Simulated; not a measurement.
# Zn2Ca4N4, r2SCAN: a self-consistent calculation at fixed positions

Program: an electronic-structure code (development build), plane waves with its own PAW datasets. The cell is strained, with displaced atoms. It was generated, and needn't be a real material.

## Input

Lengths are in Å, energies in eV and positions fractional. Keys for the starting density, mixing and convergence are left out.

```yaml
crystal:
  lattice:
    - [-0.129373, 7.257871, 0.079334]
    - [3.576827, -0.064687, 0.093752]
    - [1.590487, 1.712065, -6.260312]
  atoms:
    - { symbol: Zn, position: [0.021438, 0.017317, 0.978833] }
    - { symbol: Zn, position: [0.49766, 0.013576, 0.996148] }
    - { symbol: Ca, position: [0.156896, 0.320269, 0.33419] }
    - { symbol: Ca, position: [0.667542, 0.349011, 0.329572] }
    - { symbol: Ca, position: [0.337479, 0.663948, 0.646043] }
    - { symbol: Ca, position: [0.828124, 0.628063, 0.668399] }
    - { symbol: "N", position: [0.072861, 0.160336, 0.70832] }
    - { symbol: "N", position: [0.560453, 0.164008, 0.691161] }
    - { symbol: "N", position: [0.434411, 0.860299, 0.278419] }
    - { symbol: "N", position: [0.922401, 0.849983, 0.283746] }
kpoints:
  mp_grid: { grid: [3, 5, 3], shift: [0.0, 0.0, 0.0] }
magnetization:
  spin_polarized: false
scf:
  occupations: { method: methfessel_paxton, width: 0.2892 }
  lower_state_search: "off"
hamiltonian:
  pseudopotentials: { kind: paw }
  xc: r2scan
basis:
  ecutwfc: 500
```

## Result

- Free energy: -15485.2728 eV per cell, -1548.5273 eV per atom (its zero depends on the PAW datasets)
- Energy extrapolated to zero smearing: -15485.2733 eV per cell
- Valence electrons: 84
- k-points at the start of the run: 23
- Spin: not polarised

Electrons near each atom are the smooth valence density's integral over a sphere (radii in Å: Zn 1.40, Ca 1.40, N 1.02). The spheres may overlap, only waves up to 11 Å⁻¹ are summed, and the values aren't ionic charges.

| Atom | Electrons |
|---|---|
| Zn 1 | 12.08 |
| Zn 2 | 11.91 |
| Ca 3 | 8.55 |
| Ca 4 | 8.62 |
| Ca 5 | 8.61 |
| Ca 6 | 8.55 |
| N 7 | 4.94 |
| N 8 | 4.81 |
| N 9 | 4.87 |
| N 10 | 4.78 |

Long-wave Fourier components of the smooth valence density, as the integral over the cell of the density times exp(-iG·r), in electrons:

| h k l | d, Å | Re | Im |
|---|---|---|---|
| 1 0 0 | 7.015 | -0.38 | -1.10 |
| 0 0 1 | 6.319 | -0.95 | 0.72 |
| 1 0 1 | 5.434 | 1.08 | -0.16 |
| 1 0 -1 | 4.194 | 0.01 | -1.88 |
| 2 0 0 | 3.508 | 16.1 | -2.22 |
| 0 1 0 | 3.485 | 13.1 | -3.15 |
| 2 0 1 | 3.464 | 14.5 | -0.78 |
| 0 1 1 | 3.390 | 17.8 | -1.26 |
| 1 -1 0 | 3.241 | -0.06 | -2.07 |
| 1 0 2 | 3.203 | -1.40 | 0.87 |
| 0 0 2 | 3.160 | -7.00 | 0.45 |
| 1 1 1 | 3.112 | -0.14 | 0.43 |
| 1 1 0 | 3.014 | -0.65 | -4.34 |
| 1 -1 -1 | 2.996 | -0.17 | -1.30 |

This state isn't known to be the ground state.
